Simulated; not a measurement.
# Br, r2SCAN: a self-consistent calculation at fixed positions

Program: an electronic-structure code (development build), plane waves with its own PAW datasets. The system is an isolated atom, molecule or cluster in a periodic box.

## Input

Lengths are in Å, energies in eV and positions fractional. Keys for the starting density, mixing and convergence are left out.

```yaml
crystal:
  lattice:
    - [11.535447, 0.0, 0.0]
    - [0.0, 9.324144, 0.0]
    - [0.0, 0.0, 11.080436]
  atoms:
    - { symbol: Br, position: [0.451269, 0.884417, 0.895288] }
kpoints:
  mp_grid: { grid: [1, 1, 1], shift: [0.0, 0.0, 0.0] }
magnetization:
  spin_polarized: false
scf:
  occupations: { method: fermi_dirac }
  lower_state_search: "off"
hamiltonian:
  pseudopotentials: { kind: paw }
  xc: r2scan
basis:
  ecutwfc: 500
```

## Result

- Free energy: -2791.2795 eV per cell, -2791.2795 eV per atom (its zero depends on the PAW datasets)
- Energy extrapolated to zero smearing: -2791.1443 eV per cell
- Valence electrons: 7
- k-points at the start of the run: 1
- Spin: not polarised

Electrons near each atom are the smooth valence density's integral over a sphere (radii in Å: Br 1.40). The spheres may overlap, only waves up to 11 Å⁻¹ are summed, and the values aren't ionic charges.

| Atom | Electrons |
|---|---|
| Br 1 | 5.72 |

Long-wave Fourier components of the smooth valence density, as its integral over the cell times exp(-iG·r), in electrons:

| h k l | d, Å | Re | Im |
|---|---|---|---|
| 1 0 0 | 11.535 | -6.26 | -1.98 |
| 0 0 1 | 11.080 | 5.17 | 3.99 |
| 0 1 0 | 9.324 | 4.75 | 4.22 |
| 1 0 1 | 7.991 | -3.50 | -5.04 |
| 1 0 -1 | 7.991 | -5.76 | 2.11 |
| 1 1 0 | 7.252 | -3.06 | -5.12 |
| 1 -1 0 | 7.252 | -5.44 | 2.43 |
| 0 1 1 | 7.134 | 1.10 | 5.83 |
| 0 1 -1 | 7.134 | 5.92 | 0.41 |
| 1 1 1 | 6.068 | 0.66 | -5.53 |
| 1 1 -1 | 6.068 | -5.18 | -2.04 |
| 1 -1 1 | 6.068 | -5.41 | -1.31 |
| 1 -1 -1 | 6.068 | -2.63 | 4.91 |
| 2 0 0 | 5.768 | 4.45 | 3.12 |

This state isn't known to be the ground state.
